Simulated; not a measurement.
# Al2P2O8, r2SCAN: a self-consistent calculation at fixed positions

Program: an electronic-structure code (development build), plane waves with its own PAW datasets. The cell is a slab in vacuum. It was generated, and needn't be a real material.

## Input

Lengths are in Å, energies in eV and positions fractional. Keys for the starting density, mixing and convergence are left out.

```yaml
crystal:
  lattice:
    - [5.202042, 0.0, 0.0]
    - [-2.721242, -4.353787, 0.0]
    - [0.0, 0.0, 20.023408]
  atoms:
    - { symbol: Al, position: [0.62849, 0.354111, 0.04546] }
    - { symbol: Al, position: [0.372709, 0.686011, 0.250662] }
    - { symbol: P, position: [0.706869, 0.351085, 0.198852] }
    - { symbol: P, position: [0.306927, 0.734774, 0.403607] }
    - { symbol: O, position: [0.67656, 0.344038, 0.128422] }
    - { symbol: O, position: [0.336052, 0.709704, 0.333494] }
    - { symbol: O, position: [0.977685, 0.543017, 0.009254] }
    - { symbol: O, position: [0.030453, 0.486281, 0.212555] }
    - { symbol: O, position: [0.461342, 0.016973, 0.013329] }
    - { symbol: O, position: [0.55651, 0.025062, 0.215848] }
    - { symbol: O, position: [0.453906, 0.551416, 0.028818] }
    - { symbol: O, position: [0.566223, 0.490067, 0.235795] }
kpoints:
  mp_grid: { grid: [4, 4, 1], shift: [0.5, 0.5, 0.0] }
magnetization:
  spin_polarized: false
scf:
  occupations: { method: fermi_dirac }
  lower_state_search: "off"
hamiltonian:
  pseudopotentials: { kind: paw }
  xc: r2scan
basis:
  ecutwfc: 500
```

## Result

- Free energy: -7140.8260 eV per cell, -595.0688 eV per atom (its zero depends on the PAW datasets)
- Energy extrapolated to zero smearing: -7140.6593 eV per cell
- Valence electrons: 64
- k-points at the start of the run: 8
- Spin: not polarised

Electrons near each atom are the smooth valence density's integral over a sphere (radii in Å: Al 1.40, P 1.39, O 0.95). The spheres may overlap, only waves up to 11 Å⁻¹ are summed, and the values aren't ionic charges.

| Atom | Electrons |
|---|---|
| Al 1 | 5.52 |
| Al 2 | 5.12 |
| P 3 | 11.67 |
| P 4 | 5.83 |
| O 5 | 6.19 |
| O 6 | 6.09 |
| O 7 | 5.37 |
| O 8 | 6.13 |
| O 9 | 5.45 |
| O 10 | 6.17 |
| O 11 | 5.40 |
| O 12 | 6.09 |

Long-wave Fourier components of the smooth valence density, as its integral over the cell times exp(-iG·r), in electrons:

| h k l | d, Å | Re | Im |
|---|---|---|---|
| 0 0 1 | 20.023 | 22.6 | -39.9 |
| 0 0 2 | 10.012 | -4.70 | -10.5 |
| 0 0 3 | 6.675 | 7.73 | 4.26 |
| 0 0 4 | 5.006 | 18.7 | 3.70 |
| 1 -1 0 | 4.520 | -22.7 | -2.71 |
| 1 0 0 | 4.411 | -18.1 | 1.21 |
| 1 -1 1 | 4.409 | -6.41 | 5.63 |
| 1 -1 -1 | 4.409 | -5.54 | -22.5 |
| 0 1 0 | 4.354 | -17.5 | 2.30 |
| 1 0 1 | 4.308 | -3.00 | 19.6 |
| 1 0 -1 | 4.308 | -8.16 | -4.36 |
| 0 1 1 | 4.254 | -7.35 | 4.36 |
| 0 1 -1 | 4.254 | -7.81 | -18.8 |
| 1 -1 2 | 4.120 | -7.67 | -0.56 |

This state isn't known to be the ground state.
